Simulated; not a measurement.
# Cu2Li2As4, r2SCAN: a self-consistent calculation at fixed positions

Program: an electronic-structure code (development build), plane waves with its own PAW datasets. The cell is a known structure type with other elements put in, at an estimated volume. It was generated, and needn't be a real material.

## Input

Lengths are in Å, energies in eV and positions fractional. Keys for the starting density, mixing and convergence are left out.

```yaml
crystal:
  lattice:
    - [3.679779, 0.0, 0.0]
    - [0.0, 3.679779, 0.0]
    - [0.0, 0.0, 9.331622]
  atoms:
    - { symbol: Cu, position: [0.75, 0.25, 0.5] }
    - { symbol: Cu, position: [0.25, 0.75, 0.5] }
    - { symbol: Li, position: [0.25, 0.25, 0.23624] }
    - { symbol: Li, position: [0.75, 0.75, 0.76376] }
    - { symbol: As, position: [0.75, 0.25, 0.0] }
    - { symbol: As, position: [0.25, 0.75, 0.0] }
    - { symbol: As, position: [0.75, 0.75, 0.33484] }
    - { symbol: As, position: [0.25, 0.25, 0.66516] }
kpoints:
  mp_grid: { grid: [5, 5, 2], shift: [0.5, 0.5, 0.5] }
magnetization:
  spin_polarized: false
scf:
  occupations: { method: fermi_dirac, width: 0.0102 }
  lower_state_search: "off"
hamiltonian:
  pseudopotentials: { kind: paw }
  xc: r2scan
basis:
  ecutwfc: 500
```

## Result

- Free energy: -33132.0599 eV per cell, -4141.5075 eV per atom (its zero depends on the PAW datasets)
- Energy extrapolated to zero smearing: -33132.0580 eV per cell
- Valence electrons: 104
- k-points at the start of the run: 6
- Spin: not polarised

Electrons near each atom are the smooth valence density's integral over a sphere (radii in Å: Cu 1.40, Li 1.40, As 1.40). The spheres may overlap, only waves up to 11 Å⁻¹ are summed, and the values aren't ionic charges.

| Atom | Electrons |
|---|---|
| Cu 1 | 18.96 |
| Cu 2 | 18.96 |
| Li 3 | 2.70 |
| Li 4 | 2.70 |
| As 5 | 14.03 |
| As 6 | 14.03 |
| As 7 | 14.20 |
| As 8 | 14.20 |

Long-wave Fourier components of the smooth valence density, as its integral over the cell times exp(-iG·r), in electrons:

| h k l | d, Å | Re | Im |
|---|---|---|---|
| 0 0 1 | 9.332 | -22.3 | 0.00 |
| 0 0 2 | 4.666 | 41.8 | 0.00 |
| 0 1 1 | 3.423 | 14.9 | 0.00 |
| 0 1 -1 | 3.423 | -14.9 | 0.00 |
| 1 0 1 | 3.423 | 14.9 | 0.00 |
| 1 0 -1 | 3.423 | -14.9 | 0.00 |
| 0 0 3 | 3.111 | 10.3 | 0.00 |
| 0 1 2 | 2.889 | -17.7 | 0.00 |
| 0 1 -2 | 2.889 | 17.7 | 0.00 |
| 1 0 2 | 2.889 | -17.7 | 0.00 |
| 1 0 -2 | 2.889 | 17.7 | 0.00 |
| 1 1 0 | 2.602 | 23.8 | 0.00 |
| 1 -1 0 | 2.602 | -23.8 | 0.00 |
| 1 1 1 | 2.506 | -0.22 | 0.00 |

This state isn't known to be the ground state.
